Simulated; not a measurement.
# Pb4Ni6S4, a composed functional: a self-consistent calculation at fixed positions

Program: an electronic-structure code (development build), plane waves with its own PAW datasets. The cell is a slab in vacuum. It was generated, and needn't be a real material.

## Input

Lengths are in Å, energies in eV and positions fractional. Keys for the starting density, mixing and convergence are left out.

```yaml
crystal:
  lattice:
    - [5.498209, 0.0, 0.0]
    - [-2.642991, 4.872814, 0.0]
    - [0.0, 0.0, 16.623475]
  atoms:
    - { symbol: Pb, position: [0.95978, 0.014098, 0.032721], spin: 0.0 }
    - { symbol: Pb, position: [0.583597, 0.407068, 0.318254], spin: 0.0 }
    - { symbol: Pb, position: [0.282695, 0.72118, 0.190636], spin: 0.0 }
    - { symbol: Pb, position: [0.902281, 0.06499, 0.449974], spin: 0.0 }
    - { symbol: Ni, position: [0.454416, 0.529875, 0.034957], spin: 2.0 }
    - { symbol: Ni, position: [0.090038, 0.897601, 0.312242], spin: 2.0 }
    - { symbol: Ni, position: [0.267282, 0.257504, 0.175852], spin: 2.0 }
    - { symbol: Ni, position: [0.928364, 0.550027, 0.447744], spin: 2.0 }
    - { symbol: Ni, position: [0.426295, 0.01887, 0.040101], spin: 2.0 }
    - { symbol: Ni, position: [0.086061, 0.411017, 0.30882], spin: 2.0 }
    - { symbol: S, position: [0.73638, 0.429442, 0.116801], spin: 0.0 }
    - { symbol: S, position: [0.353342, 0.799905, 0.388999], spin: 0.0 }
    - { symbol: S, position: [0.834305, 0.005779, 0.240321], spin: 0.0 }
    - { symbol: S, position: [0.463543, 0.348869, 0.51318], spin: 0.0 }
kpoints:
  mp_grid: { grid: [4, 4, 1], shift: [0.0, 0.5, 0.0] }
magnetization:
  spin_polarized: true
scf:
  occupations: { method: fermi_dirac }
hamiltonian:
  pseudopotentials: { kind: paw }
  xc: { exchange: { slater: 0.82, b88: 0.18 }, correlation: vwn5 }
basis:
  ecutwfc: 420
```

## Result

- Free energy: -85003.3290 eV per cell, -6071.6664 eV per atom (its zero depends on the PAW datasets)
- Energy extrapolated to zero smearing: -85003.1108 eV per cell
- Valence electrons: 188
- k-points at the start of the run: 8
- Spin: collinear, with every site's spin moment under 0.01 μB

Electrons near each atom are the smooth valence density's integral over a sphere (radii in Å: Pb 1.40, Ni 1.38, S 1.32). The spheres may overlap, only waves up to 11 Å⁻¹ are summed, and the values aren't ionic charges.

| Atom | Electrons |
|---|---|
| Pb 1 | 11.99 |
| Pb 2 | 12.03 |
| Pb 3 | 12.14 |
| Pb 4 | 11.96 |
| Ni 5 | 17.34 |
| Ni 6 | 18.01 |
| Ni 7 | 17.61 |
| Ni 8 | 17.51 |
| Ni 9 | 17.34 |
| Ni 10 | 17.85 |
| S 11 | 5.22 |
| S 12 | 5.38 |
| S 13 | 5.44 |
| S 14 | 5.03 |

Long-wave Fourier components of the smooth valence density, as its integral over the cell times exp(-iG·r), in electrons:

| h k l | d, Å | Re | Im |
|---|---|---|---|
| 0 0 1 | 16.623 | 6.58 | -108 |
| 0 0 2 | 8.312 | 14.8 | 6.41 |
| 0 0 3 | 5.541 | 26.9 | -28.2 |
| 0 1 0 | 4.873 | -7.92 | -10.9 |
| 1 0 0 | 4.833 | 12.6 | -30.2 |
| 1 -1 0 | 4.744 | 13.7 | -8.93 |
| 0 1 1 | 4.676 | 9.86 | 4.65 |
| 0 1 -1 | 4.676 | 24.0 | -10.7 |
| 1 0 1 | 4.641 | -70.0 | -37.1 |
| 1 0 -1 | 4.641 | -13.9 | -4.27 |
| 1 -1 1 | 4.562 | 12.4 | 2.63 |
| 1 -1 -1 | 4.562 | 21.7 | 14.2 |
| 0 1 2 | 4.204 | -3.25 | -4.99 |
| 0 1 -2 | 4.204 | 15.2 | 11.9 |

This state isn't known to be the ground state.
